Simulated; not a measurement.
# Fe10Si6, r2SCAN: a self-consistent calculation at fixed positions

Program: an electronic-structure code (development build), plane waves with its own PAW datasets. The cell is strained, with displaced atoms. It was generated, and needn't be a real material.

## Input

Lengths are in Å, energies in eV and positions fractional. Keys for the starting density, mixing and convergence are left out.

```yaml
crystal:
  lattice:
    - [3.34866, 5.726389, 0.021567]
    - [-3.306513, 5.702056, 0.034118]
    - [-0.008768, 0.022459, 4.637179]
  atoms:
    - { symbol: Fe, position: [0.347281, 0.337495, 0.995441] }
    - { symbol: Fe, position: [0.695728, 0.642831, 0.491397] }
    - { symbol: Fe, position: [0.670388, 0.684441, 0.028278] }
    - { symbol: Fe, position: [0.361814, 0.303971, 0.519718] }
    - { symbol: Fe, position: [0.225499, 0.754597, 0.252147] }
    - { symbol: Fe, position: [0.218492, 0.9867, 0.770409] }
    - { symbol: Fe, position: [0.012676, 0.233347, 0.237164] }
    - { symbol: Fe, position: [0.74546, 0.223034, 0.732253] }
    - { symbol: Fe, position: [0.774759, 0.049525, 0.301615] }
    - { symbol: Fe, position: [0.060084, 0.76447, 0.709931] }
    - { symbol: Si, position: [0.584151, 0.39909, 0.291236] }
    - { symbol: Si, position: [0.607872, 0.011464, 0.710543] }
    - { symbol: Si, position: [0.980717, 0.616994, 0.256108] }
    - { symbol: Si, position: [0.421356, 0.592965, 0.766486] }
    - { symbol: Si, position: [0.426735, 0.006851, 0.251652] }
    - { symbol: Si, position: [0.972492, 0.432911, 0.693548] }
kpoints:
  mp_grid: { grid: [3, 3, 4], shift: [0.5, 0.5, 0.5] }
magnetization:
  spin_polarized: false
scf:
  occupations: { method: cold, width: 0.1164 }
  lower_state_search: "off"
hamiltonian:
  pseudopotentials: { kind: paw }
  xc: r2scan
basis:
  ecutwfc: 500
```

## Result

- Free energy: -48686.0992 eV per cell, -3042.8812 eV per atom (its zero depends on the PAW datasets)
- Energy extrapolated to zero smearing: -48686.0922 eV per cell
- Valence electrons: 184
- k-points at the start of the run: 18
- Spin: not polarised

Electrons near each atom are the smooth valence density's integral over a sphere (radii in Å: Fe 1.40, Si 1.40). The spheres may overlap, only waves up to 11 Å⁻¹ are summed, and the values aren't ionic charges.

| Atom | Electrons |
|---|---|
| Fe 1 | 16.60 |
| Fe 2 | 17.19 |
| Fe 3 | 16.70 |
| Fe 4 | 17.09 |
| Fe 5 | 16.11 |
| Fe 6 | 15.95 |
| Fe 7 | 15.94 |
| Fe 8 | 16.50 |
| Fe 9 | 16.48 |
| Fe 10 | 16.29 |
| Si 11 | 4.77 |
| Si 12 | 4.76 |
| Si 13 | 4.39 |
| Si 14 | 4.49 |
| Si 15 | 4.19 |
| Si 16 | 4.49 |

Long-wave Fourier components of the smooth valence density, as its integral over the cell times exp(-iG·r), in electrons:

| h k l | d, Å | Re | Im |
|---|---|---|---|
| 1 0 0 | 5.769 | 1.18 | -1.28 |
| 0 1 0 | 5.733 | 2.98 | -4.15 |
| 1 1 0 | 5.714 | 12.7 | 5.05 |
| 0 0 1 | 4.637 | -8.72 | -1.13 |
| 0 1 1 | 3.620 | -1.93 | 4.63 |
| 1 1 1 | 3.618 | -8.71 | -3.32 |
| 1 0 1 | 3.617 | 3.29 | -11.0 |
| 1 0 -1 | 3.611 | -9.63 | -5.41 |
| 0 1 -1 | 3.591 | -1.67 | -1.28 |
| 1 1 -1 | 3.583 | 1.99 | -12.0 |
| 1 -1 0 | 3.328 | 18.0 | -9.05 |
| 2 1 0 | 3.317 | 32.6 | -12.3 |
| 1 2 0 | 3.296 | 38.4 | 2.29 |
| 2 0 0 | 2.885 | -40.7 | -8.99 |

This state isn't known to be the ground state.
